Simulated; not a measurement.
# LaGe2Rh2, HSE06: a self-consistent calculation at fixed positions

Program: an electronic-structure code (development build), plane waves with its own PAW datasets. The cell is a known structure type with other elements put in, then strained and with its atoms displaced. It was generated, and needn't be a real material.

## Input

Lengths are in Å, energies in eV and positions fractional. Keys for the starting density, mixing and convergence are left out.

```yaml
crystal:
  lattice:
    - [0.018481, 4.244432, -0.010784]
    - [4.209339, 0.018481, 0.01841]
    - [2.091011, 2.14487, -5.30697]
  atoms:
    - { symbol: La, position: [0.036798, 0.006471, 0.966327] }
    - { symbol: Ge, position: [0.312393, 0.405191, 0.285063] }
    - { symbol: Ge, position: [0.61919, 0.622461, 0.739851] }
    - { symbol: Rh, position: [0.801926, 0.250759, 0.523334], spin: 1.0 }
    - { symbol: Rh, position: [0.263831, 0.761323, 0.491206], spin: 1.0 }
kpoints:
  mp_grid: { grid: [3, 3, 2], shift: [0, 0, 0] }
magnetization:
  spin_polarized: true
scf:
  occupations: { method: fermi_dirac, width: 0.1398 }
hamiltonian:
  pseudopotentials: { kind: paw }
  xc: hse06
basis:
  ecutwfc: 420
```

## Result

The hybrid ran on the mesh above. Its free energy and density were then corrected to a 5×5×4 mesh, by adding the change that a PBE run showed between the two meshes.

- Free energy: -27659.5061 eV per cell, -5531.9012 eV per atom (its zero depends on the PAW datasets)
- Valence electrons: 73
- k-points at the start of the run: 10
- Spin: collinear, with every site's spin moment under 0.01 μB

Electrons near each atom are the smooth valence density's integral over a sphere (radii in Å: La 1.40, Ge 1.40, Rh 1.40). The spheres may overlap, only waves up to 11 Å⁻¹ are summed, and the values aren't ionic charges.

| Atom | Electrons |
|---|---|
| La 1 | 8.17 |
| Ge 2 | 13.73 |
| Ge 3 | 13.34 |
| Rh 4 | 16.71 |
| Rh 5 | 16.56 |

Long-wave Fourier components of the smooth valence density, as its integral over the cell times exp(-iG·r), in electrons:

| h k l | d, Å | Re | Im |
|---|---|---|---|
| 0 0 1 | 5.311 | -25.0 | 3.21 |
| 1 0 1 | 3.948 | -15.7 | -0.92 |
| 1 0 0 | 3.934 | -3.63 | -4.66 |
| 0 1 0 | 3.925 | -10.4 | 1.24 |
| 0 1 1 | 3.901 | -3.72 | 2.70 |
| 1 1 1 | 3.002 | 2.89 | 6.83 |
| 1 -1 0 | 2.976 | 0.57 | 8.39 |
| 1 0 2 | 2.726 | 23.3 | -0.40 |
| 0 1 -1 | 2.721 | 13.9 | -0.93 |
| 1 0 -1 | 2.712 | 18.1 | 3.35 |
| 0 1 2 | 2.698 | 15.9 | -2.42 |
| 0 0 2 | 2.655 | 4.30 | 2.30 |
| 1 1 0 | 2.616 | 19.8 | -5.56 |
| 1 1 2 | 2.610 | 16.3 | -5.41 |

This state isn't known to be the ground state.
